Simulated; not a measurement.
# Mg2Cr4O8, r2SCAN: a self-consistent calculation at fixed positions

Program: an electronic-structure code (development build), plane waves with its own PAW datasets. The cell is strained, with displaced atoms. It was generated, and needn't be a real material.

## Input

Lengths are in Å, energies in eV and positions fractional. Keys for the starting density, mixing and convergence are left out.

```yaml
crystal:
  lattice:
    - [0.114536, 4.107368, 4.159112]
    - [4.336245, 0.056488, 4.21716]
    - [4.359632, 4.188803, 0.0331]
  atoms:
    - { symbol: Mg, position: [0.132254, 0.134184, 0.147838] }
    - { symbol: Mg, position: [0.865539, 0.881377, 0.876204] }
    - { symbol: Cr, position: [0.467834, 0.472446, 0.534387] }
    - { symbol: Cr, position: [0.026443, 0.45693, 0.501135] }
    - { symbol: Cr, position: [0.500208, 0.50776, 0.017067] }
    - { symbol: Cr, position: [0.510452, 0.011121, 0.499738] }
    - { symbol: O, position: [0.280716, 0.241109, 0.26677] }
    - { symbol: O, position: [0.288071, 0.721659, 0.763453] }
    - { symbol: O, position: [0.224478, 0.261026, 0.715934] }
    - { symbol: O, position: [0.703433, 0.275674, 0.775628] }
    - { symbol: O, position: [0.721074, 0.304939, 0.201342] }
    - { symbol: O, position: [0.733575, 0.754819, 0.751842] }
    - { symbol: O, position: [0.241384, 0.729337, 0.279873] }
    - { symbol: O, position: [0.736559, 0.739262, 0.288352] }
kpoints:
  mp_grid: { grid: [4, 4, 4], shift: [0.0, 0.5, 0.0] }
magnetization:
  spin_polarized: false
scf:
  occupations: { method: fermi_dirac }
  lower_state_search: "off"
hamiltonian:
  pseudopotentials: { kind: paw }
  xc: r2scan
basis:
  ecutwfc: 500
```

## Result

- Free energy: -21937.1492 eV per cell, -1566.9392 eV per atom (its zero depends on the PAW datasets)
- Energy extrapolated to zero smearing: -21936.9647 eV per cell
- Valence electrons: 124
- k-points at the start of the run: 32
- Spin: not polarised

Electrons near each atom are the smooth valence density's integral over a sphere (radii in Å: Mg 1.40, Cr 1.40, O 0.95). The spheres may overlap, only waves up to 11 Å⁻¹ are summed, and the values aren't ionic charges.

| Atom | Electrons |
|---|---|
| Mg 1 | 9.78 |
| Mg 2 | 9.93 |
| Cr 3 | 13.84 |
| Cr 4 | 14.39 |
| Cr 5 | 14.73 |
| Cr 6 | 13.94 |
| O 7 | 5.85 |
| O 8 | 5.75 |
| O 9 | 5.89 |
| O 10 | 5.76 |
| O 11 | 5.85 |
| O 12 | 5.76 |
| O 13 | 5.74 |
| O 14 | 5.70 |

Long-wave Fourier components of the smooth valence density, as the integral over the cell of the density times exp(-iG·r), in electrons:

| h k l | d, Å | Re | Im |
|---|---|---|---|
| 1 1 1 | 4.917 | 15.4 | -2.38 |
| 0 0 1 | 4.868 | -13.1 | 0.82 |
| 0 1 0 | 4.831 | -15.5 | -5.48 |
| 1 0 0 | 4.744 | -16.6 | -3.31 |
| 0 1 1 | 4.288 | -1.75 | 3.18 |
| 1 1 0 | 4.171 | -1.70 | 3.50 |
| 1 0 1 | 4.118 | -2.61 | 5.32 |
| 1 2 1 | 3.023 | -13.6 | 0.81 |
| 1 1 2 | 3.020 | -14.2 | 0.37 |
| 1 0 -1 | 2.958 | 13.2 | 8.06 |
| 0 1 -1 | 2.940 | 12.6 | 4.13 |
| 1 -1 0 | 2.923 | 16.0 | 3.83 |
| 2 1 1 | 2.921 | -14.4 | 2.58 |
| 1 2 2 | 2.608 | -21.7 | 8.23 |

This state isn't known to be the ground state. Spin polarisation was switched off, and a magnetic state may lie much lower.
